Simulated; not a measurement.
# Cl5Re, a composed functional: a self-consistent calculation at fixed positions

Program: an electronic-structure code (development build), plane waves with its own PAW datasets. The system is an isolated atom, molecule or cluster in a periodic box.

## Input

Lengths are in Å, energies in eV and positions fractional. Keys for the starting density, mixing and convergence are left out.

```yaml
crystal:
  lattice:
    - [14.930601, 0.0, 0.0]
    - [0.0, 14.930601, 0.0]
    - [0.0, 0.0, 14.930601]
  atoms:
    - { symbol: Cl, position: [0.65239185, 0.5, 0.34760815] }
    - { symbol: Cl, position: [0.65239185, 0.34760815, 0.5] }
    - { symbol: Cl, position: [0.5, 0.5, 0.5] }
    - { symbol: Cl, position: [0.65239185, 0.65239185, 0.5] }
    - { symbol: Cl, position: [0.65239185, 0.5, 0.65239185] }
    - { symbol: Re, position: [0.65239185, 0.5, 0.5] }
kpoints:
  mp_grid: { grid: [1, 1, 1], shift: [0.0, 0.0, 0.0] }
magnetization:
  spin_polarized: false
scf:
  occupations: { method: fermi_dirac }
  lower_state_search: "off"
hamiltonian:
  pseudopotentials: { kind: paw }
  xc: { exchange: r2scan, correlation: pbe }
basis:
  ecutwfc: 500
```

## Result

- Free energy: -16299.7050 eV per cell, -2716.6175 eV per atom (its zero depends on the PAW datasets)
- Energy extrapolated to zero smearing: -16299.5472 eV per cell
- Valence electrons: 50
- k-points at the start of the run: 1
- Spin: not polarised

Electrons near each atom are the smooth valence density's integral over a sphere (radii in Å: Cl 1.28, Re 1.40). The spheres may overlap, only waves up to 11 Å⁻¹ are summed, and the values aren't ionic charges.

| Atom | Electrons |
|---|---|
| Cl 1 | 6.26 |
| Cl 2 | 6.26 |
| Cl 3 | 6.23 |
| Cl 4 | 6.26 |
| Cl 5 | 6.26 |
| Re 6 | 13.64 |

Long-wave Fourier components of the smooth valence density, as its integral over the cell times exp(-iG·r), in electrons:

| h k l | d, Å | Re | Im |
|---|---|---|---|
| 0 0 1 | 14.931 | -42.7 | 0.00 |
| 0 1 0 | 14.931 | -42.7 | 0.00 |
| 1 0 0 | 14.931 | -30.9 | 34.1 |
| 0 1 1 | 10.557 | 35.9 | 0.00 |
| 0 1 -1 | 10.557 | 35.9 | 0.00 |
| 1 0 1 | 10.557 | 26.8 | -28.5 |
| 1 0 -1 | 10.557 | 26.8 | -28.5 |
| 1 1 0 | 10.557 | 26.8 | -28.5 |
| 1 -1 0 | 10.557 | 26.8 | -28.5 |
| 1 1 1 | 8.620 | -22.9 | 23.2 |
| 1 1 -1 | 8.620 | -22.9 | 23.2 |
| 1 -1 1 | 8.620 | -22.9 | 23.2 |
| 1 -1 -1 | 8.620 | -22.9 | 23.2 |
| 0 0 2 | 7.465 | 27.7 | 0.00 |

This state isn't known to be the ground state.
